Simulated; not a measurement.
# Ag3Bi3Se5, PBE: a self-consistent calculation at fixed positions

Program: an electronic-structure code (development build), plane waves with its own PAW datasets. The cell is a crystal's, with a point defect. It was generated, and needn't be a real material.

## Input

Lengths are in Å, energies in eV and positions fractional. Keys for the starting density, mixing and convergence are left out.

```yaml
crystal:
  lattice:
    - [4.318719, -0.013155, -0.004519]
    - [-2.170753, 3.678574, -0.005861]
    - [-0.021267, -0.044128, 19.227417]
  atoms:
    - { symbol: Ag, position: [0.002694, 0.980492, 0.000449] }
    - { symbol: Bi, position: [0.986929, 0.010165, 0.503187] }
    - { symbol: Ag, position: [0.33761, 0.682775, 0.673469] }
    - { symbol: Ag, position: [0.662595, 0.316099, 0.327214] }
    - { symbol: Bi, position: [0.326547, 0.682907, 0.161048] }
    - { symbol: Bi, position: [0.67619, 0.350347, 0.8431] }
    - { symbol: Se, position: [0.986073, 0.007441, 0.750476] }
    - { symbol: Se, position: [0.342223, 0.657244, 0.925242] }
    - { symbol: Se, position: [0.658083, 0.341628, 0.075916] }
    - { symbol: Se, position: [0.34977, 0.670051, 0.404434] }
    - { symbol: Se, position: [0.671925, 0.33266, 0.594959] }
kpoints:
  mp_grid: { grid: [5, 5, 1], shift: [0.5, 0.0, 0.0] }
magnetization:
  spin_polarized: false
scf:
  occupations: { method: fermi_dirac }
  lower_state_search: "off"
hamiltonian:
  pseudopotentials: { kind: paw }
  xc: pbe
basis:
  ecutwfc: 420
```

## Result

- Free energy: -87307.6192 eV per cell, -7937.0563 eV per atom (its zero depends on the PAW datasets)
- Energy extrapolated to zero smearing: -87307.5681 eV per cell
- Valence electrons: 182
- k-points at the start of the run: 13
- Spin: not polarised

Electrons near each atom are the smooth valence density's integral over a sphere (radii in Å: Ag 1.40, Bi 1.40, Se 1.40). The spheres may overlap, only waves up to 11 Å⁻¹ are summed, and the values aren't ionic charges.

| Atom | Electrons |
|---|---|
| Ag 1 | 17.92 |
| Bi 2 | 12.58 |
| Ag 3 | 17.88 |
| Ag 4 | 17.81 |
| Bi 5 | 12.60 |
| Bi 6 | 12.62 |
| Se 7 | 14.92 |
| Se 8 | 14.98 |
| Se 9 | 14.91 |
| Se 10 | 14.87 |
| Se 11 | 14.89 |

Long-wave Fourier components of the smooth valence density, as its integral over the cell times exp(-iG·r), in electrons:

| h k l | d, Å | Re | Im |
|---|---|---|---|
| 0 0 1 | 19.227 | 4.61 | 15.7 |
| 0 0 2 | 9.614 | 13.6 | -0.26 |
| 0 0 3 | 6.409 | 24.5 | -13.2 |
| 0 0 4 | 4.807 | -13.8 | -0.37 |
| 0 0 5 | 3.845 | -2.01 | 13.6 |
| 1 -1 0 | 3.733 | -12.4 | 0.89 |
| 1 0 0 | 3.713 | -14.0 | 2.55 |
| 0 1 0 | 3.672 | -10.5 | 1.60 |
| 1 -1 1 | 3.665 | 0.44 | 8.56 |
| 1 -1 -1 | 3.664 | 15.3 | -17.4 |
| 1 0 -1 | 3.648 | 1.94 | -14.9 |
| 1 0 1 | 3.643 | 10.2 | 11.6 |
| 0 1 -1 | 3.610 | 9.40 | -8.02 |
| 0 1 1 | 3.604 | -3.11 | 13.4 |

This state isn't known to be the ground state.
